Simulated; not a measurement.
# YRu2Ge2, a composed functional: a self-consistent calculation at fixed positions

Program: an electronic-structure code (development build), plane waves with its own PAW datasets. The cell is a slab in vacuum. It was generated, and needn't be a real material.

## Input

Lengths are in Å, energies in eV and positions fractional. Keys for the starting density, mixing and convergence are left out.

```yaml
crystal:
  lattice:
    - [5.650874, 0.0, 0.0]
    - [1.553089, 3.795047, 0.0]
    - [0.0, 0.0, 20.16389773]
  atoms:
    - { symbol: "Y", position: [0.11136, 0.88614, 0.45342171] }
    - { symbol: Ru, position: [0.712581, 0.648724, 0.5053375] }
    - { symbol: Ru, position: [0.519479, 0.229743, 0.42154548] }
    - { symbol: Ge, position: [0.492044, 0.241948, 0.52920384] }
    - { symbol: Ge, position: [0.072764, 0.449625, 0.57845452] }
kpoints:
  mp_grid: { grid: [4, 5, 1], shift: [0.5, 0.0, 0.0] }
magnetization:
  spin_polarized: false
scf:
  occupations: { method: fermi_dirac }
  lower_state_search: "off"
hamiltonian:
  pseudopotentials: { kind: paw }
  xc: { exchange: b88, correlation: lyp }
efield:
  axis: 3
  dipole_correction: true
basis:
  ecutwfc: 420
```

## Result

- Free energy: -24254.2129 eV per cell, -4850.8426 eV per atom (its zero depends on the PAW datasets)
- Energy extrapolated to zero smearing: -24254.1290 eV per cell
- Valence electrons: 71
- k-points at the start of the run: 10
- Spin: not polarised

Electrons near each atom are the smooth valence density's integral over a sphere (radii in Å: Y 1.40, Ru 1.40, Ge 1.40). The spheres may overlap, only waves up to 11 Å⁻¹ are summed, and the values aren't ionic charges.

| Atom | Electrons |
|---|---|
| Y 1 | 8.83 |
| Ru 2 | 15.26 |
| Ru 3 | 15.19 |
| Ge 4 | 13.62 |
| Ge 5 | 12.90 |

Long-wave Fourier components of the smooth valence density, as its integral over the cell times exp(-iG·r), in electrons:

| h k l | d, Å | Re | Im |
|---|---|---|---|
| 0 0 1 | 20.164 | -65.8 | -0.95 |
| 0 0 2 | 10.082 | 52.0 | 1.21 |
| 0 0 3 | 6.721 | -33.6 | -0.47 |
| 1 0 0 | 5.230 | -11.5 | 3.57 |
| 1 0 1 | 5.062 | 12.6 | 3.08 |
| 1 0 -1 | 5.062 | 9.74 | -11.5 |
| 0 0 4 | 5.041 | 15.5 | -1.13 |
| 1 0 2 | 4.642 | -12.6 | -5.91 |
| 1 0 -2 | 4.642 | -8.04 | 17.6 |
| 1 0 3 | 4.128 | 11.1 | 3.75 |
| 1 0 -3 | 4.128 | 7.12 | -19.8 |
| 0 0 5 | 4.033 | -1.42 | 3.16 |
| 1 1 0 | 3.840 | -13.0 | 15.2 |
| 0 1 0 | 3.795 | -10.4 | -12.1 |

This state isn't known to be the ground state.
